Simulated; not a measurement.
# AgMg2La, r2SCAN: a self-consistent calculation at fixed positions

Program: an electronic-structure code (development build), plane waves with its own PAW datasets. The cell is a known structure type with other elements put in, at an estimated volume, with no exact symmetry. It was generated, and needn't be a real material.

## Input

Lengths are in Å, energies in eV and positions fractional. Keys for the starting density, mixing and convergence are left out.

```yaml
crystal:
  lattice:
    - [0.10483562, 3.61960301, 3.60463735]
    - [3.6064646, 0.13915825, 3.57031472]
    - [3.68732081, 3.6661356, 0.05830204]
  atoms:
    - { symbol: Ag, position: [0.010105, 0.984602, 0.997696] }
    - { symbol: Mg, position: [0.252205, 0.267034, 0.23668] }
    - { symbol: Mg, position: [0.75732, 0.753407, 0.743889] }
    - { symbol: La, position: [0.48677, 0.508076, 0.495278] }
kpoints:
  mp_grid: { grid: [5, 5, 4], shift: [0.0, 0.0, 0.0] }
magnetization:
  spin_polarized: false
scf:
  occupations: { method: fermi_dirac }
  lower_state_search: "off"
hamiltonian:
  pseudopotentials: { kind: paw }
  xc: r2scan
basis:
  ecutwfc: 500
```

## Result

- Free energy: -17721.7286 eV per cell, -4430.4321 eV per atom (its zero depends on the PAW datasets)
- Energy extrapolated to zero smearing: -17721.7008 eV per cell
- Valence electrons: 50
- k-points at the start of the run: 51
- Spin: not polarised

Electrons near each atom are the smooth valence density's integral over a sphere (radii in Å: Ag 1.40, Mg 1.40, La 1.40). The spheres may overlap, only waves up to 11 Å⁻¹ are summed, and the values aren't ionic charges.

| Atom | Electrons |
|---|---|
| Ag 1 | 18.05 |
| Mg 2 | 8.99 |
| Mg 3 | 8.99 |
| La 4 | 8.32 |

Long-wave Fourier components of the smooth valence density, as its integral over the cell times exp(-iG·r), in electrons:

| h k l | d, Å | Re | Im |
|---|---|---|---|
| 1 1 1 | 4.244 | 9.14 | 0.34 |
| 0 0 1 | 4.152 | 9.46 | 0.06 |
| 1 0 0 | 4.082 | 9.36 | -1.48 |
| 0 1 0 | 4.030 | 8.37 | 1.81 |
| 0 1 1 | 3.591 | 3.98 | 1.52 |
| 1 0 1 | 3.569 | 3.98 | -0.59 |
| 1 1 0 | 3.557 | 4.05 | 2.07 |
| 1 1 2 | 2.599 | 27.3 | 1.33 |
| 2 1 1 | 2.553 | 26.8 | -0.59 |
| 1 2 1 | 2.534 | 26.5 | 0.34 |
| 1 0 -1 | 2.520 | 26.5 | -1.88 |
| 0 1 -1 | 2.488 | 26.1 | -0.94 |
| 1 -1 0 | 2.468 | 25.9 | -0.91 |
| 1 2 2 | 2.202 | 6.95 | 1.42 |

This state isn't known to be the ground state.
